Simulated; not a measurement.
# Si2As2Ta2, PBE: a self-consistent calculation at fixed positions

Program: an electronic-structure code (development build), plane waves with its own PAW datasets. The cell is strained, with displaced atoms. It was generated, and needn't be a real material.

## Input

Lengths are in Å, energies in eV and positions fractional. Keys for the starting density, mixing and convergence are left out.

```yaml
crystal:
  lattice:
    - [3.412591, 0.001389, -0.000846]
    - [0.001389, 3.42422, -0.008147]
    - [-0.001899, -0.018294, 7.671128]
  atoms:
    - { symbol: Si, position: [0.995741, 0.997831, 0.001864] }
    - { symbol: Si, position: [0.494217, 0.50604, 0.999907] }
    - { symbol: As, position: [0.507477, 0.992976, 0.604568] }
    - { symbol: As, position: [0.003072, 0.49976, 0.387598] }
    - { symbol: Ta, position: [0.506335, 0.018089, 0.253759] }
    - { symbol: Ta, position: [0.99987, 0.513129, 0.749804] }
kpoints:
  mp_grid: { grid: [5, 5, 3], shift: [0.5, 0.0, 0.5] }
magnetization:
  spin_polarized: false
scf:
  occupations: { method: fermi_dirac }
  lower_state_search: "off"
hamiltonian:
  pseudopotentials: { kind: paw }
  xc: pbe
basis:
  ecutwfc: 420
```

## Result

- Free energy: -30850.9552 eV per cell, -5141.8259 eV per atom (its zero depends on the PAW datasets)
- Energy extrapolated to zero smearing: -30850.9295 eV per cell
- Valence electrons: 64
- k-points at the start of the run: 38
- Spin: not polarised

Electrons near each atom are the smooth valence density's integral over a sphere (radii in Å: Si 1.40, As 1.40, Ta 1.40). The spheres may overlap, only waves up to 11 Å⁻¹ are summed, and the values aren't ionic charges.

| Atom | Electrons |
|---|---|
| Si 1 | 4.09 |
| Si 2 | 4.09 |
| As 3 | 14.39 |
| As 4 | 14.42 |
| Ta 5 | 11.59 |
| Ta 6 | 11.53 |

Long-wave Fourier components of the smooth valence density, as its integral over the cell times exp(-iG·r), in electrons:

| h k l | d, Å | Re | Im |
|---|---|---|---|
| 0 0 1 | 7.671 | -15.3 | -0.56 |
| 0 0 2 | 3.836 | -8.33 | 0.57 |
| 0 1 0 | 3.424 | -0.02 | 0.31 |
| 1 0 0 | 3.413 | 0.01 | 0.60 |
| 0 1 -1 | 3.132 | 1.20 | 0.56 |
| 0 1 1 | 3.121 | -2.13 | -1.06 |
| 1 0 -1 | 3.119 | 0.62 | -1.07 |
| 1 0 1 | 3.117 | 0.32 | 0.57 |
| 0 1 -2 | 2.560 | 0.45 | 17.7 |
| 0 0 3 | 2.557 | 9.71 | 0.58 |
| 1 0 -2 | 2.550 | -1.44 | -17.4 |
| 1 0 2 | 2.549 | -0.28 | 17.1 |
| 0 1 2 | 2.548 | 1.29 | -17.0 |
| 1 1 0 | 2.418 | -25.9 | 1.36 |

This state isn't known to be the ground state.
